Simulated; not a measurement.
# Se4TiZr, PBE0: a self-consistent calculation at fixed positions

Program: an electronic-structure code (development build), plane waves with its own PAW datasets. The cell is strained, with displaced atoms. It was generated, and needn't be a real material.

## Input

Lengths are in Å, energies in eV and positions fractional. Keys for the starting density, mixing and convergence are left out.

```yaml
crystal:
  lattice:
    - [6.159013, -0.099303, 0.135839]
    - [-0.059728, 3.729927, -0.083524]
    - [0.138066, -0.141142, 6.244005]
  atoms:
    - { symbol: Se, position: [0.253292, 0.996176, 0.330251], spin: 0.0 }
    - { symbol: Se, position: [0.749962, 0.998464, 0.677021], spin: 0.0 }
    - { symbol: Ti, position: [0.000217, 0.003874, 0.008242], spin: 1.0 }
    - { symbol: Se, position: [0.247751, 0.484114, 0.831371], spin: 0.0 }
    - { symbol: Se, position: [0.744437, 0.498675, 0.16832], spin: 0.0 }
    - { symbol: Zr, position: [0.99519, 0.495539, 0.495418], spin: 0.0 }
kpoints:
  mp_grid: { grid: [2, 3, 2], shift: [0, 0, 0] }
magnetization:
  spin_polarized: true
scf:
  occupations: { method: cold, width: 0.0237 }
hamiltonian:
  pseudopotentials: { kind: paw }
  xc: pbe0
basis:
  ecutwfc: 420
```

## Result

The hybrid ran on the mesh above. Its free energy and density were then corrected to a 3×5×3 mesh, by adding the change that a PBE run showed between the two meshes.

- Free energy: -28574.8273 eV per cell, -4762.4712 eV per atom (its zero depends on the PAW datasets)
- Valence electrons: 88
- k-points at the start of the run: 8
- Spin: collinear, with every site's spin moment under 0.01 μB

Electrons near each atom are the smooth valence density's integral over a sphere (radii in Å: Se 1.40, Ti 1.40, Zr 1.40). The spheres may overlap, only waves up to 11 Å⁻¹ are summed, and the values aren't ionic charges.

| Atom | Electrons |
|---|---|
| Se 1 | 15.16 |
| Se 2 | 15.17 |
| Ti 3 | 10.70 |
| Se 4 | 15.09 |
| Se 5 | 15.11 |
| Zr 6 | 10.02 |

Long-wave Fourier components of the smooth valence density, as its integral over the cell times exp(-iG·r), in electrons:

| h k l | d, Å | Re | Im |
|---|---|---|---|
| 0 0 1 | 6.235 | 1.30 | -0.48 |
| 1 0 0 | 6.152 | 19.4 | 0.27 |
| 1 0 1 | 4.477 | 0.40 | 0.36 |
| 1 0 -1 | 4.288 | 1.28 | 0.18 |
| 0 1 0 | 3.726 | 1.12 | -1.33 |
| 0 1 -1 | 3.262 | -9.02 | -0.88 |
| 1 -1 0 | 3.231 | 2.13 | 0.14 |
| 1 1 0 | 3.144 | 0.41 | -0.63 |
| 0 1 1 | 3.138 | -6.89 | -0.71 |
| 0 0 2 | 3.118 | -11.0 | 0.15 |
| 2 0 0 | 3.076 | -31.0 | -0.29 |
| 1 -1 1 | 2.943 | -24.5 | 1.45 |
| 1 0 2 | 2.830 | 47.3 | -0.73 |
| 1 1 -1 | 2.825 | 48.5 | 2.27 |

This state isn't known to be the ground state.
